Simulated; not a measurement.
# CrNaS2, PBEsol with spin-orbit coupling: a self-consistent calculation at fixed positions

Program: an electronic-structure code (development build), plane waves with its own PAW datasets. The cell matches entry 1527169 of the Crystallography Open Database, at 0.999 times its volume per atom.

## Input

Lengths are in Å, energies in eV and positions fractional. Keys for the starting density, mixing and convergence are left out.

```yaml
crystal:
  lattice:
    - [6.86790587, 0.0, 0.0]
    - [5.95973278, 3.41316927, 0.0]
    - [5.95973278, 1.58576647, 3.02242841]
  atoms:
    - { symbol: Cr, position: [0.0, 0.0, 0.0], spin: 3, spin_axis: [0.02199, -0.01381, -0.99966] }
    - { symbol: Na, position: [0.5, 0.5, 0.5] }
    - { symbol: S, position: [0.264, 0.264, 0.264] }
    - { symbol: S, position: [0.736, 0.736, 0.736] }
kpoints:
  mp_grid: { grid: [6, 6, 6], shift: [0.5, 0.5, 0.5] }
magnetization:
  noncollinear: true
  spin_orbit: true
scf:
  occupations: { method: fermi_dirac }
hamiltonian:
  pseudopotentials: { kind: paw_fr }
  xc: pbesol
basis:
  ecutwfc: 420
```

## Result

- Free energy: -6598.6873 eV per cell, -1649.6718 eV per atom (its zero depends on the PAW datasets)
- Energy extrapolated to zero smearing: -6598.6864 eV per cell
- Valence electrons: 35
- k-points at the start of the run: 108
- Spin: spinor wavefunctions
- Total spin moment of the cell: about (0.1, 0.0, -3.0) μB

Electrons near each atom are the smooth valence density's integral over a sphere (radii in Å: Cr 1.40, Na 1.40, S 1.32). The spheres may overlap, only waves up to 11 Å⁻¹ are summed, and the values aren't ionic charges. The spin moments are the program's own, under a smooth weight round each atom that overlaps its neighbours', so an atom can show some of a neighbour's spin and they needn't add up to the total.

| Atom | Electrons | Spin moment (x, y, z), μB |
|---|---|---|
| Cr 1 | 13.29 | 0.06, -0.04, -2.67 |
| Na 2 | 8.35 | 0.00, 0.00, 0.00 |
| S 3 | 5.39 | 0.00, 0.00, -0.01 |
| S 4 | 5.39 | 0.00, 0.00, -0.01 |

Long-wave Fourier components of the smooth valence density, as its integral over the cell times exp(-iG·r), in electrons:

| h k l | d, Å | Re | Im |
|---|---|---|---|
| 1 1 1 | 6.558 | 7.08 | 0.00 |
| 2 2 2 | 3.279 | 11.4 | 0.00 |
| 1 0 0 | 3.022 | 2.24 | 0.00 |
| 0 0 1 | 3.022 | 2.24 | 0.00 |
| 0 1 0 | 3.022 | 2.24 | 0.00 |
| 0 1 1 | 2.921 | 10.8 | 0.00 |
| 1 1 0 | 2.921 | 10.8 | 0.00 |
| 1 0 1 | 2.921 | 10.8 | 0.00 |
| 2 1 1 | 2.598 | 18.3 | 0.00 |
| 1 1 2 | 2.598 | 18.3 | 0.00 |
| 1 2 1 | 2.598 | 18.3 | 0.00 |
| 1 2 2 | 2.415 | 0.56 | 0.00 |
| 2 2 1 | 2.415 | 0.56 | 0.00 |
| 2 1 2 | 2.415 | 0.56 | 0.00 |

This state isn't known to be the ground state.
